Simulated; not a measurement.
# NiTiS4Cu2, LDA: a self-consistent calculation at fixed positions

Program: an electronic-structure code (development build), plane waves with its own PAW datasets. The cell is a known structure type with other elements put in, at an estimated volume. It was generated, and needn't be a real material.

## Input

Lengths are in Å, energies in eV and positions fractional. Keys for the starting density, mixing and convergence are left out.

```yaml
crystal:
  lattice:
    - [0.0, 5.18932311, 0.0]
    - [5.18932311, 0.0, 0.0]
    - [2.59466155, 2.59466155, -5.1882652]
  atoms:
    - { symbol: Ni, position: [0.5, 0.5, 0.0] }
    - { symbol: Ti, position: [0.0, 0.0, 0.0] }
    - { symbol: S, position: [0.3753, 0.3753, 0.7336] }
    - { symbol: S, position: [0.6247, 0.1089, 0.2664] }
    - { symbol: S, position: [0.8911, 0.8911, 0.7336] }
    - { symbol: S, position: [0.1089, 0.6247, 0.2664] }
    - { symbol: Cu, position: [0.75, 0.25, 0.5] }
    - { symbol: Cu, position: [0.25, 0.75, 0.5] }
kpoints:
  mp_grid: { grid: [4, 4, 4], shift: [0.0, 0.0, 0.5] }
magnetization:
  spin_polarized: false
scf:
  occupations: { method: fermi_dirac }
hamiltonian:
  pseudopotentials: { kind: paw }
  xc: lda
basis:
  ecutwfc: 420
```

## Result

- Free energy: -24817.7552 eV per cell, -3102.2194 eV per atom (its zero depends on the PAW datasets)
- Energy extrapolated to zero smearing: -24817.6229 eV per cell
- Valence electrons: 92
- k-points at the start of the run: 11
- Spin: not polarised

Electrons near each atom are the smooth valence density's integral over a sphere (radii in Å: Ni 1.38, Ti 1.40, S 1.32, Cu 1.40). The spheres may overlap, only waves up to 11 Å⁻¹ are summed, and the values aren't ionic charges.

| Atom | Electrons |
|---|---|
| Ni 1 | 17.46 |
| Ti 2 | 11.34 |
| S 3 | 5.58 |
| S 4 | 5.58 |
| S 5 | 5.58 |
| S 6 | 5.58 |
| Cu 7 | 19.04 |
| Cu 8 | 19.04 |

Long-wave Fourier components of the smooth valence density, as its integral over the cell times exp(-iG·r), in electrons:

| h k l | d, Å | Re | Im |
|---|---|---|---|
| 0 0 1 | 5.188 | -10.2 | 0.00 |
| 0 1 0 | 4.641 | -5.80 | 0.00 |
| 0 1 1 | 4.641 | -5.80 | 0.00 |
| 1 0 0 | 4.641 | -5.80 | 0.00 |
| 1 0 1 | 4.641 | -5.80 | 0.00 |
| 1 1 1 | 3.669 | -8.28 | 0.00 |
| 1 -1 0 | 3.669 | -8.28 | 0.00 |
| 1 1 0 | 2.996 | 49.8 | 10.4 |
| 1 1 2 | 2.996 | 49.8 | -10.4 |
| 1 -1 1 | 2.996 | 49.8 | 10.4 |
| 1 -1 -1 | 2.996 | 49.8 | -10.4 |
| 0 1 -1 | 2.878 | -6.68 | 0.00 |
| 1 0 -1 | 2.878 | -6.68 | 0.00 |
| 0 1 2 | 2.878 | -6.68 | 0.00 |

This state isn't known to be the ground state.
